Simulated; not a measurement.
# I2K2H2, PBE: a self-consistent calculation at fixed positions

Program: an electronic-structure code (development build), plane waves with its own PAW datasets. The cell is a known structure type with other elements put in, then strained and with its atoms displaced. It was generated, and needn't be a real material.

## Input

Lengths are in Å, energies in eV and positions fractional. Keys for the starting density, mixing and convergence are left out.

```yaml
crystal:
  lattice:
    - [4.857584, -0.038921, -0.061829]
    - [-0.038921, 4.617463, 0.010113]
    - [-0.101633, 0.016624, 7.532174]
  atoms:
    - { symbol: I, position: [0.179198, 0.275247, 0.666605] }
    - { symbol: I, position: [0.804472, 0.709015, 0.360274] }
    - { symbol: K, position: [0.238282, 0.310395, 0.123755] }
    - { symbol: K, position: [0.738854, 0.729049, 0.809845] }
    - { symbol: H, position: [0.769111, 0.301543, 0.009546] }
    - { symbol: H, position: [0.236998, 0.752986, 0.043763] }
kpoints:
  mp_grid: { grid: [4, 4, 3], shift: [0.0, 0.0, 0.5] }
magnetization:
  spin_polarized: false
scf:
  occupations: { method: fermi_dirac }
  lower_state_search: "off"
hamiltonian:
  pseudopotentials: { kind: paw }
  xc: pbe
basis:
  ecutwfc: 420
```

## Result

- Free energy: -18133.2280 eV per cell, -3022.2047 eV per atom (its zero depends on the PAW datasets)
- Energy extrapolated to zero smearing: -18133.1196 eV per cell
- Valence electrons: 54
- k-points at the start of the run: 26
- Spin: not polarised

Electrons near each atom are the smooth valence density's integral over a sphere (radii in Å: I 1.40, K 1.40, H 0.66). The spheres may overlap, only waves up to 11 Å⁻¹ are summed, and the values aren't ionic charges.

| Atom | Electrons |
|---|---|
| I 1 | 15.05 |
| I 2 | 15.00 |
| K 3 | 7.90 |
| K 4 | 7.86 |
| H 5 | 0.54 |
| H 6 | 0.55 |

Long-wave Fourier components of the smooth valence density, as its integral over the cell times exp(-iG·r), in electrons:

| h k l | d, Å | Re | Im |
|---|---|---|---|
| 0 0 1 | 7.530 | -7.12 | 2.97 |
| 1 0 0 | 4.856 | 10.7 | 0.51 |
| 0 1 0 | 4.617 | -9.15 | 0.16 |
| 1 0 -1 | 4.130 | -13.6 | -4.76 |
| 1 0 1 | 4.033 | 3.46 | -3.32 |
| 0 1 1 | 3.943 | 11.0 | -1.78 |
| 0 1 -1 | 3.929 | -9.38 | -4.93 |
| 0 0 2 | 3.765 | -11.0 | -1.05 |
| 1 -1 0 | 3.374 | 27.2 | 1.88 |
| 1 1 0 | 3.319 | -30.5 | -1.92 |
| 1 -1 -1 | 3.103 | 1.85 | -0.55 |
| 1 -1 1 | 3.055 | -13.5 | 4.63 |
| 1 1 -1 | 3.054 | 2.22 | 3.49 |
| 1 1 1 | 3.020 | 12.5 | -0.80 |

This state isn't known to be the ground state.
